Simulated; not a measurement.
# Sb2Y2, a composed functional: a self-consistent calculation at fixed positions

Program: an electronic-structure code (development build), plane waves with its own PAW datasets. The cell is strained, with displaced atoms. It was generated, and needn't be a real material.

## Input

Lengths are in Å, energies in eV and positions fractional. Keys for the starting density, mixing and convergence are left out.

```yaml
crystal:
  lattice:
    - [-2.999932, 0.03064, 3.059536]
    - [3.016212, 0.031295, 3.075817]
    - [0.000655, 6.136499, 0.061936]
  atoms:
    - { symbol: Sb, position: [0.995072, 0.001819, 0.003395] }
    - { symbol: Sb, position: [0.501358, 0.493728, 0.490079] }
    - { symbol: "Y", position: [0.980926, 0.021842, 0.508226] }
    - { symbol: "Y", position: [0.499864, 0.499998, 0.998661] }
kpoints:
  mp_grid: { grid: [4, 4, 3], shift: [0.0, 0.0, 0.5] }
magnetization:
  spin_polarized: false
scf:
  occupations: { method: cold, width: 0.1059 }
  lower_state_search: "off"
hamiltonian:
  pseudopotentials: { kind: paw }
  xc:
    exchange: { pbe: { weight: 1.0, kappa: 0.938, mu: 0.2716 } }
    correlation: pbe
basis:
  ecutwfc: 420
```

## Result

- Free energy: -20834.1164 eV per cell, -5208.5291 eV per atom (its zero depends on the PAW datasets)
- Energy extrapolated to zero smearing: -20834.1153 eV per cell
- Valence electrons: 52
- k-points at the start of the run: 26
- Spin: not polarised

Electrons near each atom are the smooth valence density's integral over a sphere (radii in Å: Sb 1.40, Y 1.40). The spheres may overlap, only waves up to 11 Å⁻¹ are summed, and the values aren't ionic charges.

| Atom | Electrons |
|---|---|
| Sb 1 | 13.36 |
| Sb 2 | 13.37 |
| Y 3 | 8.88 |
| Y 4 | 8.87 |

Long-wave Fourier components of the smooth valence density, as its integral over the cell times exp(-iG·r), in electrons:

| h k l | d, Å | Re | Im |
|---|---|---|---|
| 0 0 1 | 6.136 | 0.04 | -0.56 |
| 0 1 0 | 4.307 | -0.06 | -1.60 |
| 1 0 0 | 4.284 | -0.06 | 1.33 |
| 0 1 1 | 3.549 | 7.99 | 1.83 |
| 1 0 1 | 3.536 | 7.93 | 0.17 |
| 0 1 -1 | 3.502 | 7.91 | 0.45 |
| 1 0 -1 | 3.490 | 7.94 | -1.19 |
| 0 0 2 | 3.068 | 28.8 | 0.29 |
| 1 1 0 | 3.067 | 28.9 | 0.37 |
| 1 -1 0 | 3.008 | 28.1 | 1.27 |
| 1 1 1 | 2.766 | 0.03 | -0.42 |
| 1 1 -1 | 2.722 | -0.01 | 0.40 |
| 1 -1 -1 | 2.701 | 0.25 | 0.00 |
| 1 -1 1 | 2.701 | 0.10 | -0.82 |

This state isn't known to be the ground state.
